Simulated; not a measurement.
# Y2O4Cu2, PBE +U: a self-consistent calculation at fixed positions

Program: an electronic-structure code (development build), plane waves with its own PAW datasets. The cell is strained, with displaced atoms. It was generated, and needn't be a real material.

## Input

Lengths are in Å, energies in eV and positions fractional. Keys for the starting density, mixing and convergence are left out.

```yaml
crystal:
  lattice:
    - [1.825584, 3.146399, -0.026059]
    - [-1.771541, 3.115198, 0.055162]
    - [-0.261724, 0.054143, 11.313068]
  atoms:
    - { symbol: "Y", position: [0.010799, 0.984355, 0.015245] }
    - { symbol: "Y", position: [0.035738, 0.970195, 0.512528] }
    - { symbol: O, position: [0.43174, 0.270738, 0.090996] }
    - { symbol: O, position: [0.602385, 0.645764, 0.605314] }
    - { symbol: O, position: [0.332191, 0.360835, 0.416204] }
    - { symbol: O, position: [0.695479, 0.647366, 0.902637] }
    - { symbol: Cu, position: [0.296359, 0.396727, 0.258324] }
    - { symbol: Cu, position: [0.672937, 0.625631, 0.767918] }
kpoints:
  mp_grid: { grid: [6, 6, 2], shift: [0.5, 0.5, 0.5] }
magnetization:
  spin_polarized: true
scf:
  occupations: { method: fermi_dirac }
hamiltonian:
  pseudopotentials: { kind: paw }
  xc: pbe
  hubbard: { projectors: atomic, sites: [{ species: Cu, l: d, u_eff: 3.71 }] }
basis:
  ecutwfc: 420
```

## Result

- Free energy: -23223.6084 eV per cell, -2902.9510 eV per atom (its zero depends on the PAW datasets)
- Energy extrapolated to zero smearing: -23223.6084 eV per cell
- Valence electrons: 84
- k-points at the start of the run: 36
- Spin: collinear, with every site's spin moment under 0.01 μB

Electrons near each atom are the smooth valence density's integral over a sphere (radii in Å: Y 1.40, O 0.95, Cu 1.40). The spheres may overlap, only waves up to 11 Å⁻¹ are summed, and the values aren't ionic charges.

| Atom | Electrons |
|---|---|
| Y 1 | 9.02 |
| Y 2 | 9.03 |
| O 3 | 5.74 |
| O 4 | 5.75 |
| O 5 | 5.72 |
| O 6 | 5.94 |
| Cu 7 | 18.89 |
| Cu 8 | 20.10 |

Long-wave Fourier components of the smooth valence density, as the integral over the cell of the density times exp(-iG·r), in electrons:

| h k l | d, Å | Re | Im |
|---|---|---|---|
| 0 0 1 | 11.304 | 1.13 | 0.65 |
| 0 0 2 | 5.652 | -9.23 | 2.43 |
| 0 0 3 | 3.768 | -2.85 | -0.18 |
| 1 0 0 | 3.141 | -12.2 | -1.50 |
| 1 1 0 | 3.130 | -4.14 | 0.01 |
| 0 1 0 | 3.093 | -20.6 | 2.31 |
| 1 0 -1 | 3.054 | 33.7 | 8.64 |
| 1 1 1 | 3.025 | 34.9 | -0.66 |
| 0 1 1 | 3.018 | -26.1 | 0.32 |
| 1 1 -1 | 3.009 | -39.0 | -2.22 |
| 1 0 1 | 2.999 | -34.0 | 3.76 |
| 0 1 -1 | 2.950 | 28.7 | 0.65 |
| 0 0 4 | 2.826 | 23.9 | -11.4 |
| 1 0 -2 | 2.787 | 17.0 | -0.88 |

This state isn't known to be the ground state.
